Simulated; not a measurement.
# BrCl3Zn2, r2SCAN0: a self-consistent calculation at fixed positions

Program: an electronic-structure code (development build), plane waves with its own PAW datasets. The cell is a crystal's, with a point defect. It was generated, and needn't be a real material.

## Input

Lengths are in Å, energies in eV and positions fractional. Keys for the starting density, mixing and convergence are left out.

```yaml
crystal:
  lattice:
    - [0.001335, 5.372868, 0.095895]
    - [5.218778, 0.001335, 0.103174]
    - [2.511335, 2.595345, -5.148468]
  atoms:
    - { symbol: Br, position: [0.352373, 0.37095, 0.742274] }
    - { symbol: Cl, position: [0.606577, 0.085175, 0.289785] }
    - { symbol: Cl, position: [0.887565, 0.889372, 0.741256] }
    - { symbol: Cl, position: [0.078174, 0.616185, 0.298183] }
    - { symbol: Zn, position: [0.003266, 0.037135, 0.968056] }
    - { symbol: Zn, position: [0.67771, 0.264306, 0.523372] }
kpoints:
  mp_grid: { grid: [2, 3, 2], shift: [0, 0, 0] }
magnetization:
  spin_polarized: false
scf:
  occupations: { method: fermi_dirac, width: 0.1356 }
hamiltonian:
  pseudopotentials: { kind: paw }
  xc: r2scan0
basis:
  ecutwfc: 500
```

## Result

The hybrid ran on the mesh above. Its free energy and density were then corrected to a 4×4×4 mesh, by adding the change that an r2SCAN run showed between the two meshes.

- Free energy: -12696.9434 eV per cell, -2116.1572 eV per atom (its zero depends on the PAW datasets)
- Valence electrons: 52
- k-points at the start of the run: 8
- Spin: not polarised

Electrons near each atom are the smooth valence density's integral over a sphere (radii in Å: Br 1.40, Cl 1.28, Zn 1.40). The spheres may overlap, only waves up to 11 Å⁻¹ are summed, and the values aren't ionic charges.

| Atom | Electrons |
|---|---|
| Br 1 | 6.62 |
| Cl 2 | 6.32 |
| Cl 3 | 6.32 |
| Cl 4 | 6.24 |
| Zn 5 | 11.59 |
| Zn 6 | 11.86 |

Long-wave Fourier components of the smooth valence density, as its integral over the cell times exp(-iG·r), in electrons:

| h k l | d, Å | Re | Im |
|---|---|---|---|
| 0 0 1 | 5.243 | -3.74 | 3.52 |
| 1 0 0 | 4.850 | 7.32 | 9.14 |
| 0 1 0 | 4.744 | 10.2 | -11.6 |
| 1 0 1 | 4.713 | 13.6 | -7.12 |
| 0 1 1 | 4.600 | 13.1 | 9.09 |
| 1 -1 0 | 3.743 | 0.78 | -2.85 |
| 1 1 1 | 3.741 | 0.89 | -2.10 |
| 1 1 0 | 3.123 | 13.8 | 14.6 |
| 1 -1 1 | 3.050 | 16.5 | 20.2 |
| 1 -1 -1 | 3.042 | 17.3 | -7.71 |
| 1 0 -1 | 2.978 | 12.0 | -9.36 |
| 1 1 2 | 2.973 | 15.8 | -11.2 |
| 0 1 -1 | 2.957 | 6.65 | 4.14 |
| 1 0 2 | 2.883 | 5.08 | 10.9 |

This state isn't known to be the ground state.
